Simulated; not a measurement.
# Na2Cu2O4, PBEsol with spin-orbit coupling: a self-consistent calculation at fixed positions

Program: an electronic-structure code (development build), plane waves with its own PAW datasets. The cell is a known structure type with other elements put in, at an estimated volume. It was generated, and needn't be a real material.

## Input

Lengths are in Å, energies in eV and positions fractional. Keys for the starting density, mixing and convergence are left out.

```yaml
crystal:
  lattice:
    - [2.83359, 4.90792, 0.0]
    - [-1.416795, 2.45396, 0.0]
    - [0.0, -1.635973, 5.22982]
  atoms:
    - { symbol: Na, position: [0.0, 0.0, 0.0] }
    - { symbol: Na, position: [0.5, 0.0, 0.0] }
    - { symbol: Cu, position: [0.25, 0.5, 0.5], spin: 1, spin_axis: [0.0, -0.29855, 0.95439] }
    - { symbol: Cu, position: [0.75, 0.5, 0.5], spin: 1, spin_axis: [0.0, -0.29855, 0.95439] }
    - { symbol: O, position: [0.114, 0.228, 0.684] }
    - { symbol: O, position: [0.614, 0.228, 0.684] }
    - { symbol: O, position: [0.386, 0.772, 0.316] }
    - { symbol: O, position: [0.886, 0.772, 0.316] }
kpoints:
  mp_grid: { grid: [4, 7, 4], shift: [0.5, 0.5, 0.5] }
magnetization:
  noncollinear: true
  spin_orbit: true
scf:
  occupations: { method: gaussian, width: 0.0679 }
hamiltonian:
  pseudopotentials: { kind: paw_fr }
  xc: pbesol
basis:
  ecutwfc: 420
```

## Result

- Free energy: -18369.4518 eV per cell, -2296.1815 eV per atom (its zero depends on the PAW datasets)
- Energy extrapolated to zero smearing: -18369.4499 eV per cell
- Valence electrons: 80
- k-points at the start of the run: 56
- Spin: spinor wavefunctions
- Total spin moment of the cell: about (0.0, -0.7, 3.8) μB

Electrons near each atom are the smooth valence density's integral over a sphere (radii in Å: Na 1.40, Cu 1.40, O 0.95). The spheres may overlap, only waves up to 11 Å⁻¹ are summed, and the values aren't ionic charges. The spin moments are the program's own, under a smooth weight round each atom that overlaps its neighbours', so an atom can show some of a neighbour's spin and they needn't add up to the total.

| Atom | Electrons | Spin moment (x, y, z), μB |
|---|---|---|
| Na 1 | 8.67 | 0.00, -0.01, 0.05 |
| Na 2 | 8.67 | 0.00, -0.01, 0.05 |
| Cu 3 | 20.16 | 0.00, -0.18, 1.06 |
| Cu 4 | 20.16 | 0.00, -0.18, 1.06 |
| O 5 | 5.73 | 0.00, -0.10, 0.57 |
| O 6 | 5.73 | 0.00, -0.10, 0.57 |
| O 7 | 5.73 | 0.00, -0.10, 0.57 |
| O 8 | 5.73 | 0.00, -0.10, 0.57 |

Long-wave Fourier components of the smooth valence density, as its integral over the cell times exp(-iG·r), in electrons:

| h k l | d, Å | Re | Im |
|---|---|---|---|
| 0 0 1 | 5.230 | -27.2 | 0.00 |
| 0 0 2 | 2.615 | 28.3 | 0.00 |
| 0 1 0 | 2.425 | -11.7 | 0.00 |
| 2 0 0 | 2.425 | -11.7 | 0.00 |
| 2 1 -1 | 2.425 | -11.7 | 0.00 |
| 0 1 -1 | 2.342 | 23.0 | 0.00 |
| 2 0 -1 | 2.342 | 23.0 | 0.00 |
| 2 1 0 | 2.342 | 23.0 | 0.00 |
| 0 1 1 | 2.080 | 45.1 | 0.00 |
| 2 0 1 | 2.080 | 45.1 | 0.00 |
| 2 1 -2 | 2.080 | 45.1 | 0.00 |
| 0 1 -2 | 1.933 | -4.41 | 0.00 |
| 2 0 -2 | 1.933 | -4.40 | 0.00 |
| 2 1 1 | 1.933 | -4.41 | 0.00 |

This state isn't known to be the ground state.
